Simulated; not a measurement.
# PrAs, PBE: a self-consistent calculation at fixed positions

Program: an electronic-structure code (development build), plane waves with its own PAW datasets. The cell is a known structure type with other elements put in, then strained and with its atoms displaced. It was generated, and needn't be a real material.

## Input

Lengths are in Å, energies in eV and positions fractional. Keys for the starting density, mixing and convergence are left out.

```yaml
crystal:
  lattice:
    - [-0.043659, 3.001319, 3.039344]
    - [2.859384, 0.066921, 2.928764]
    - [2.978259, 3.009614, -0.051954]
  atoms:
    - { symbol: Pr, position: [0.001085, 0.01306, 0.012175] }
    - { symbol: As, position: [0.498457, 0.455912, 0.445728] }
kpoints:
  mp_grid: { grid: [5, 5, 5], shift: [0.0, 0.0, 0.0] }
magnetization:
  spin_polarized: false
scf:
  occupations: { method: fermi_dirac }
  lower_state_search: "off"
hamiltonian:
  pseudopotentials: { kind: paw }
  xc: pbe
basis:
  ecutwfc: 420
```

## Result

- Free energy: -11792.5453 eV per cell, -5896.2727 eV per atom (its zero depends on the PAW datasets)
- Energy extrapolated to zero smearing: -11792.3197 eV per cell
- Valence electrons: 28
- k-points at the start of the run: 63
- Spin: not polarised

Electrons near each atom are the smooth valence density's integral over a sphere (radii in Å: Pr 1.40, As 1.40). The spheres may overlap, only waves up to 11 Å⁻¹ are summed, and the values aren't ionic charges.

| Atom | Electrons |
|---|---|
| Pr 1 | 10.50 |
| As 2 | 14.30 |

Long-wave Fourier components of the smooth valence density, as its integral over the cell times exp(-iG·r), in electrons:

| h k l | d, Å | Re | Im |
|---|---|---|---|
| 0 0 1 | 3.502 | -3.72 | -4.27 |
| 1 0 0 | 3.488 | -4.34 | -0.15 |
| 1 1 1 | 3.421 | -2.36 | -7.59 |
| 0 1 0 | 3.320 | -4.01 | -3.49 |
| 1 1 0 | 3.006 | 15.3 | 2.39 |
| 1 0 1 | 2.971 | 14.9 | 3.02 |
| 0 1 1 | 2.937 | 13.4 | 4.95 |
| 1 0 -1 | 2.161 | 10.2 | -2.30 |
| 2 1 1 | 2.135 | 8.98 | 4.03 |
| 1 1 2 | 2.116 | 7.01 | 5.52 |
| 0 1 -1 | 2.092 | 10.2 | -0.50 |
| 1 -1 0 | 2.062 | 9.67 | -1.74 |
| 1 2 1 | 2.045 | 7.00 | 5.09 |
| 2 1 0 | 1.841 | -4.36 | -2.06 |

This state isn't known to be the ground state.
